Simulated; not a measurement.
# F3Er, a composed functional: a self-consistent calculation at fixed positions

Program: an electronic-structure code (development build), plane waves with its own PAW datasets. The cell is a known structure type with other elements put in, then strained and with its atoms displaced. It was generated, and needn't be a real material.

## Input

Lengths are in Å, energies in eV and positions fractional. Keys for the starting density, mixing and convergence are left out.

```yaml
crystal:
  lattice:
    - [4.156269, 0.008584, 0.00278]
    - [0.008584, 4.157651, -0.018163]
    - [0.00278, -0.018163, 4.153347]
  atoms:
    - { symbol: F, position: [0.487282, 0.995144, 0.005394] }
    - { symbol: F, position: [0.996085, 0.509808, 0.004826] }
    - { symbol: F, position: [0.996723, 0.002909, 0.515644] }
    - { symbol: Er, position: [0.017504, 0.007019, 0.002822] }
kpoints:
  mp_grid: { grid: [4, 4, 4], shift: [0.0, 0.5, 0.5] }
magnetization:
  spin_polarized: false
scf:
  occupations: { method: fermi_dirac }
  lower_state_search: standard
hamiltonian:
  pseudopotentials: { kind: paw }
  xc: { exchange: r2scan, correlation: pbe }
basis:
  ecutwfc: 500
```

## Result

- Free energy: -14530.8608 eV per cell, -3632.7152 eV per atom (its zero depends on the PAW datasets)
- Energy extrapolated to zero smearing: -14530.6792 eV per cell
- Valence electrons: 43
- k-points at the start of the run: 32
- Spin: not polarised

Electrons near each atom are the smooth valence density's integral over a sphere (radii in Å: F 0.96, Er 1.40). The spheres may overlap, only waves up to 11 Å⁻¹ are summed, and the values aren't ionic charges.

| Atom | Electrons |
|---|---|
| F 1 | 6.85 |
| F 2 | 6.83 |
| F 3 | 6.84 |
| Er 4 | 20.42 |

Long-wave Fourier components of the smooth valence density, as the integral over the cell of the density times exp(-iG·r), in electrons:

| h k l | d, Å | Re | Im |
|---|---|---|---|
| 0 1 0 | 4.157 | 23.3 | -0.28 |
| 1 0 0 | 4.156 | 23.2 | -2.08 |
| 0 0 1 | 4.153 | 23.3 | -0.09 |
| 0 1 -1 | 2.951 | 8.78 | -0.29 |
| 1 1 0 | 2.946 | 8.63 | -2.59 |
| 1 0 1 | 2.940 | 8.67 | -1.68 |
| 1 0 -1 | 2.936 | 8.75 | -2.29 |
| 1 -1 0 | 2.933 | 8.74 | -1.47 |
| 0 1 1 | 2.925 | 8.75 | 0.24 |
| 1 1 -1 | 2.409 | -2.18 | -2.81 |
| 1 -1 1 | 2.404 | -2.14 | -1.08 |
| 1 1 1 | 2.397 | -2.27 | -1.68 |
| 1 -1 -1 | 2.388 | -2.05 | -2.19 |
| 0 2 0 | 2.079 | 23.3 | -1.37 |

This state isn't known to be the ground state. Spin polarisation was switched off, and a magnetic state may lie much lower.
